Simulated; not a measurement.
# BaTiO3, LDA: a self-consistent calculation at fixed positions

Program: an electronic-structure code (development build), plane waves with its own PAW datasets. The cell matches entry 1513252 of the Crystallography Open Database, at 1.005 times its volume per atom.

## Input

Lengths are in Å, energies in eV and positions fractional. Keys for the starting density, mixing and convergence are left out.

```yaml
crystal:
  lattice:
    - [3.99766599, 0.0, 0.0]
    - [0.0, 3.99766599, 0.0]
    - [0.0, 0.0, 4.04845703]
  atoms:
    - { symbol: Ba, position: [0.0, 0.0, 0.0] }
    - { symbol: Ti, position: [0.5, 0.5, 0.476] }
    - { symbol: O, position: [0.5, 0.5, 0.043] }
    - { symbol: O, position: [0.0, 0.5, 0.533] }
    - { symbol: O, position: [0.5, 0.0, 0.533] }
kpoints:
  mp_grid: { grid: [5, 5, 5], shift: [0.5, 0.5, 0.0] }
magnetization:
  spin_polarized: false
scf:
  occupations: { method: fermi_dirac }
  lower_state_search: "off"
hamiltonian:
  pseudopotentials: { kind: paw }
  xc: lda
basis:
  ecutwfc: 420
```

## Result

- Free energy: -9904.3740 eV per cell, -1980.8748 eV per atom (its zero depends on the PAW datasets)
- Energy extrapolated to zero smearing: -9904.3740 eV per cell
- Valence electrons: 40
- k-points at the start of the run: 18
- Spin: not polarised

Electrons near each atom are the smooth valence density's integral over a sphere (radii in Å: Ba 1.40, Ti 1.40, O 0.95). The spheres may overlap, only waves up to 11 Å⁻¹ are summed, and the values aren't ionic charges.

| Atom | Electrons |
|---|---|
| Ba 1 | 7.44 |
| Ti 2 | 12.01 |
| O 3 | 5.72 |
| O 4 | 5.66 |
| O 5 | 5.66 |

Long-wave Fourier components of the smooth valence density, as its integral over the cell times exp(-iG·r), in electrons:

| h k l | d, Å | Re | Im |
|---|---|---|---|
| 0 0 1 | 4.048 | -8.45 | -0.58 |
| 0 1 0 | 3.998 | -8.51 | 0.00 |
| 1 0 0 | 3.998 | -8.51 | 0.00 |
| 0 1 1 | 2.845 | 5.72 | 2.23 |
| 0 1 -1 | 2.845 | 5.72 | -2.23 |
| 1 0 1 | 2.845 | 5.72 | 2.23 |
| 1 0 -1 | 2.845 | 5.72 | -2.23 |
| 1 1 0 | 2.827 | 5.56 | 0.00 |
| 1 -1 0 | 2.827 | 5.56 | 0.00 |
| 1 1 1 | 2.318 | 6.76 | -3.35 |
| 1 1 -1 | 2.318 | 6.76 | 3.35 |
| 1 -1 1 | 2.318 | 6.76 | -3.35 |
| 1 -1 -1 | 2.318 | 6.76 | 3.35 |
| 0 0 2 | 2.024 | 13.8 | -2.66 |

This state isn't known to be the ground state.
